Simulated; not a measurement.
# TbPb3, PBE: a self-consistent calculation at fixed positions

Program: an electronic-structure code (development build), plane waves with its own PAW datasets. The cell is a known structure type with other elements put in, at an estimated volume. It was generated, and needn't be a real material.

## Input

Lengths are in Å, energies in eV and positions fractional. Keys for the starting density, mixing and convergence are left out.

```yaml
crystal:
  lattice:
    - [4.80596, 0.0, 0.0]
    - [0.0, 4.80596, 0.0]
    - [0.0, 0.0, 4.80596]
  atoms:
    - { symbol: Tb, position: [0.0, 0.0, 0.0] }
    - { symbol: Pb, position: [0.0, 0.5, 0.5] }
    - { symbol: Pb, position: [0.5, 0.0, 0.5] }
    - { symbol: Pb, position: [0.5, 0.5, 0.0] }
kpoints:
  mp_grid: { grid: [4, 4, 4], shift: [0.5, 0.5, 0.5] }
magnetization:
  spin_polarized: false
scf:
  occupations: { method: cold, width: 0.259 }
  lower_state_search: "off"
hamiltonian:
  pseudopotentials: { kind: paw }
  xc: pbe
basis:
  ecutwfc: 420
```

## Result

- Free energy: -45659.1402 eV per cell, -11414.7851 eV per atom (its zero depends on the PAW datasets)
- Energy extrapolated to zero smearing: -45659.0215 eV per cell
- Valence electrons: 61
- k-points at the start of the run: 4
- Spin: not polarised

Electrons near each atom are the smooth valence density's integral over a sphere (radii in Å: Tb 1.40, Pb 1.40). The spheres may overlap, only waves up to 11 Å⁻¹ are summed, and the values aren't ionic charges.

| Atom | Electrons |
|---|---|
| Tb 1 | 16.87 |
| Pb 2 | 12.06 |
| Pb 3 | 12.06 |
| Pb 4 | 12.06 |

Long-wave Fourier components of the smooth valence density, as its integral over the cell times exp(-iG·r), in electrons:

| h k l | d, Å | Re | Im |
|---|---|---|---|
| 0 0 1 | 4.806 | 4.53 | 0.00 |
| 0 1 0 | 4.806 | 4.53 | 0.00 |
| 1 0 0 | 4.806 | 4.53 | 0.00 |
| 0 1 1 | 3.398 | 4.22 | 0.00 |
| 0 1 -1 | 3.398 | 4.22 | 0.00 |
| 1 0 1 | 3.398 | 4.22 | 0.00 |
| 1 0 -1 | 3.398 | 4.22 | 0.00 |
| 1 1 0 | 3.398 | 4.22 | 0.00 |
| 1 -1 0 | 3.398 | 4.22 | 0.00 |
| 1 1 1 | 2.775 | 31.5 | 0.00 |
| 1 1 -1 | 2.775 | 31.5 | 0.00 |
| 1 -1 1 | 2.775 | 31.5 | 0.00 |
| 1 -1 -1 | 2.775 | 31.5 | 0.00 |
| 0 0 2 | 2.403 | 26.6 | 0.00 |

This state isn't known to be the ground state.
